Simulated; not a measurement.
# Li4Si2BaAl, PBE: a self-consistent calculation at fixed positions

Program: an electronic-structure code (development build), plane waves with its own PAW datasets. The cell is a crystal's, with a point defect. It was generated, and needn't be a real material.

## Input

Lengths are in Å, energies in eV and positions fractional. Keys for the starting density, mixing and convergence are left out.

```yaml
crystal:
  lattice:
    - [4.553645, -0.007137, -0.035821]
    - [-0.010163, 6.2315, 0.023988]
    - [-0.047233, 0.022211, 5.874694]
  atoms:
    - { symbol: Li, position: [0.989644, 0.240492, 0.621845] }
    - { symbol: Li, position: [0.997377, 0.757606, 0.590854] }
    - { symbol: Li, position: [0.503502, 0.245852, 0.398231] }
    - { symbol: Li, position: [0.471566, 0.772459, 0.375202] }
    - { symbol: Si, position: [0.034942, 0.460832, 0.29959] }
    - { symbol: Si, position: [0.521314, 0.028063, 0.73036] }
    - { symbol: Ba, position: [0.012094, 0.025948, 0.133079] }
    - { symbol: Al, position: [0.484815, 0.51246, 0.882278] }
kpoints:
  mp_grid: { grid: [4, 3, 3], shift: [0.5, 0.5, 0.0] }
magnetization:
  spin_polarized: false
scf:
  occupations: { method: fermi_dirac }
  lower_state_search: "off"
hamiltonian:
  pseudopotentials: { kind: paw }
  xc: pbe
basis:
  ecutwfc: 420
```

## Result

- Free energy: -8576.8285 eV per cell, -1072.1036 eV per atom (its zero depends on the PAW datasets)
- Energy extrapolated to zero smearing: -8576.8026 eV per cell
- Valence electrons: 33
- k-points at the start of the run: 18
- Spin: not polarised

Electrons near each atom are the smooth valence density's integral over a sphere (radii in Å: Li 1.40, Si 1.40, Ba 1.40, Al 1.40). The spheres may overlap, only waves up to 11 Å⁻¹ are summed, and the values aren't ionic charges.

| Atom | Electrons |
|---|---|
| Li 1 | 2.91 |
| Li 2 | 2.71 |
| Li 3 | 2.90 |
| Li 4 | 2.67 |
| Si 5 | 3.13 |
| Si 6 | 3.09 |
| Ba 7 | 7.47 |
| Al 8 | 1.59 |

Long-wave Fourier components of the smooth valence density, as its integral over the cell times exp(-iG·r), in electrons:

| h k l | d, Å | Re | Im |
|---|---|---|---|
| 0 1 0 | 6.231 | 6.09 | -2.42 |
| 0 0 1 | 5.874 | -2.79 | -4.09 |
| 1 0 0 | 4.553 | 4.62 | -0.99 |
| 0 1 1 | 4.291 | 2.39 | -1.03 |
| 0 1 -1 | 4.258 | 3.01 | 0.39 |
| 1 -1 0 | 3.682 | 1.63 | 1.19 |
| 1 1 0 | 3.671 | 2.44 | -0.57 |
| 1 0 -1 | 3.627 | 3.14 | 2.16 |
| 1 0 1 | 3.571 | 0.81 | -2.16 |
| 1 -1 -1 | 3.144 | 3.18 | 2.62 |
| 1 1 -1 | 3.125 | 3.98 | 1.13 |
| 0 2 0 | 3.116 | -1.34 | -0.76 |
| 1 1 1 | 3.101 | 2.02 | -3.11 |
| 1 -1 1 | 3.096 | 4.21 | -1.43 |

This state isn't known to be the ground state.
